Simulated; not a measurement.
# Co3K3N6, PBE: a self-consistent calculation at fixed positions

Program: an electronic-structure code (development build), plane waves with its own PAW datasets. The cell is a known structure type with other elements put in, then strained and with its atoms displaced. It was generated, and needn't be a real material.

## Input

Lengths are in Å, energies in eV and positions fractional. Keys for the starting density, mixing and convergence are left out.

```yaml
crystal:
  lattice:
    - [5.713548, 0.055096, -0.081362]
    - [-2.809059, 4.994859, 0.071956]
    - [-0.093601, 0.041546, 6.44855]
  atoms:
    - { symbol: Co, position: [0.493473, 0.998928, 0.344723] }
    - { symbol: Co, position: [0.035494, 0.523405, 0.679889] }
    - { symbol: Co, position: [0.484401, 0.490004, 0.002051] }
    - { symbol: K, position: [0.633343, 0.008074, 0.820783] }
    - { symbol: K, position: [0.991552, 0.627356, 0.174152] }
    - { symbol: K, position: [0.334408, 0.339294, 0.52792] }
    - { symbol: "N", position: [0.394344, 0.172485, 0.145757] }
    - { symbol: "N", position: [0.809096, 0.189328, 0.489792] }
    - { symbol: "N", position: [0.783063, 0.614123, 0.808954] }
    - { symbol: "N", position: [0.198181, 0.449137, 0.832407] }
    - { symbol: "N", position: [0.239432, 0.838772, 0.503215] }
    - { symbol: "N", position: [0.591676, 0.776769, 0.184735] }
kpoints:
  mp_grid: { grid: [4, 4, 3], shift: [0.0, 0.5, 0.0] }
magnetization:
  spin_polarized: false
scf:
  occupations: { method: fermi_dirac }
  lower_state_search: "off"
hamiltonian:
  pseudopotentials: { kind: paw }
  xc: pbe
basis:
  ecutwfc: 420
```

## Result

- Free energy: -22288.1918 eV per cell, -1857.3493 eV per atom (its zero depends on the PAW datasets)
- Energy extrapolated to zero smearing: -22288.0204 eV per cell
- Valence electrons: 108
- k-points at the start of the run: 24
- Spin: not polarised

Electrons near each atom are the smooth valence density's integral over a sphere (radii in Å: Co 1.39, K 1.40, N 1.02). The spheres may overlap, only waves up to 11 Å⁻¹ are summed, and the values aren't ionic charges.

| Atom | Electrons |
|---|---|
| Co 1 | 18.09 |
| Co 2 | 18.03 |
| Co 3 | 17.46 |
| K 4 | 8.00 |
| K 5 | 7.97 |
| K 6 | 8.05 |
| N 7 | 4.68 |
| N 8 | 4.62 |
| N 9 | 4.57 |
| N 10 | 5.17 |
| N 11 | 4.87 |
| N 12 | 4.60 |

Long-wave Fourier components of the smooth valence density, as its integral over the cell times exp(-iG·r), in electrons:

| h k l | d, Å | Re | Im |
|---|---|---|---|
| 0 0 1 | 6.446 | -1.17 | 2.65 |
| 0 1 0 | 5.021 | -17.1 | 1.73 |
| 1 0 0 | 5.006 | -19.4 | -6.21 |
| 1 -1 0 | 4.923 | -19.4 | 1.72 |
| 1 0 -1 | 3.990 | -11.2 | -14.7 |
| 0 1 1 | 3.987 | -14.7 | -17.9 |
| 1 -1 -1 | 3.973 | 35.1 | -0.20 |
| 0 1 -1 | 3.937 | -19.6 | 28.7 |
| 1 0 1 | 3.918 | -12.5 | 28.4 |
| 1 -1 1 | 3.855 | 16.4 | -1.41 |
| 0 0 2 | 3.223 | -2.22 | -0.64 |
| 1 1 0 | 2.913 | -24.1 | 15.4 |
| 1 -2 0 | 2.864 | -22.6 | 9.03 |
| 2 -1 0 | 2.856 | -21.0 | -6.43 |

This state isn't known to be the ground state.
